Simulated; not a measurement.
# Fe2V4Co8, PBE: a self-consistent calculation at fixed positions

Program: an electronic-structure code (development build), plane waves with its own PAW datasets. The cell is a known structure type with other elements put in, at an estimated volume. It was generated, and needn't be a real material.

## Input

Lengths are in Å, energies in eV and positions fractional. Keys for the starting density, mixing and convergence are left out.

```yaml
crystal:
  lattice:
    - [0.0, 4.485918, 4.485918]
    - [4.485918, 0.0, 4.485918]
    - [4.485918, 4.485918, 0.0]
  atoms:
    - { symbol: Fe, position: [0.0, 0.0, 0.0] }
    - { symbol: Fe, position: [0.25, 0.25, 0.25] }
    - { symbol: V, position: [0.625, 0.625, 0.625] }
    - { symbol: V, position: [0.125, 0.625, 0.625] }
    - { symbol: V, position: [0.625, 0.625, 0.125] }
    - { symbol: V, position: [0.625, 0.125, 0.625] }
    - { symbol: Co, position: [0.386, 0.386, 0.386] }
    - { symbol: Co, position: [0.408, 0.864, 0.864] }
    - { symbol: Co, position: [0.386, 0.386, 0.842] }
    - { symbol: Co, position: [0.864, 0.408, 0.864] }
    - { symbol: Co, position: [0.842, 0.386, 0.386] }
    - { symbol: Co, position: [0.864, 0.864, 0.864] }
    - { symbol: Co, position: [0.386, 0.842, 0.386] }
    - { symbol: Co, position: [0.864, 0.864, 0.408] }
kpoints:
  mp_grid: { grid: [4, 4, 4], shift: [0.0, 0.0, 0.0] }
magnetization:
  spin_polarized: false
scf:
  occupations: { method: cold, width: 0.2495 }
  lower_state_search: "off"
hamiltonian:
  pseudopotentials: { kind: paw }
  xc: pbe
basis:
  ecutwfc: 420
```

## Result

- Free energy: -61604.0005 eV per cell, -4400.2857 eV per atom (its zero depends on the PAW datasets)
- Energy extrapolated to zero smearing: -61604.0212 eV per cell
- Valence electrons: 220
- k-points at the start of the run: 8
- Spin: not polarised

Electrons near each atom are the smooth valence density's integral over a sphere (radii in Å: Fe 1.40, V 1.40, Co 1.39). The spheres may overlap, only waves up to 11 Å⁻¹ are summed, and the values aren't ionic charges.

| Atom | Electrons |
|---|---|
| Fe 1 | 16.36 |
| Fe 2 | 16.36 |
| V 3 | 13.48 |
| V 4 | 13.48 |
| V 5 | 13.48 |
| V 6 | 13.48 |
| Co 7 | 17.41 |
| Co 8 | 17.41 |
| Co 9 | 17.41 |
| Co 10 | 17.41 |
| Co 11 | 17.41 |
| Co 12 | 17.41 |
| Co 13 | 17.41 |
| Co 14 | 17.41 |

Long-wave Fourier components of the smooth valence density, as its integral over the cell times exp(-iG·r), in electrons:

| h k l | d, Å | Re | Im |
|---|---|---|---|
| 0 0 1 | 5.180 | -10.3 | 10.3 |
| 0 1 0 | 5.180 | -10.3 | 10.3 |
| 1 0 0 | 5.180 | -10.3 | 10.3 |
| 1 1 1 | 5.180 | -10.3 | -10.3 |
| 0 1 -1 | 3.172 | 25.5 | 0.00 |
| 1 0 -1 | 3.172 | 25.5 | 0.00 |
| 1 1 2 | 3.172 | 25.5 | 0.00 |
| 1 -1 0 | 3.172 | 25.5 | 0.00 |
| 1 2 1 | 3.172 | 25.5 | 0.00 |
| 2 1 1 | 3.172 | 25.5 | 0.00 |
| 1 1 -1 | 2.705 | 19.2 | -19.2 |
| 1 2 0 | 2.705 | 19.2 | 19.2 |
| 2 1 0 | 2.705 | 19.2 | 19.2 |
| 2 2 1 | 2.705 | 19.2 | -19.2 |

This state isn't known to be the ground state.
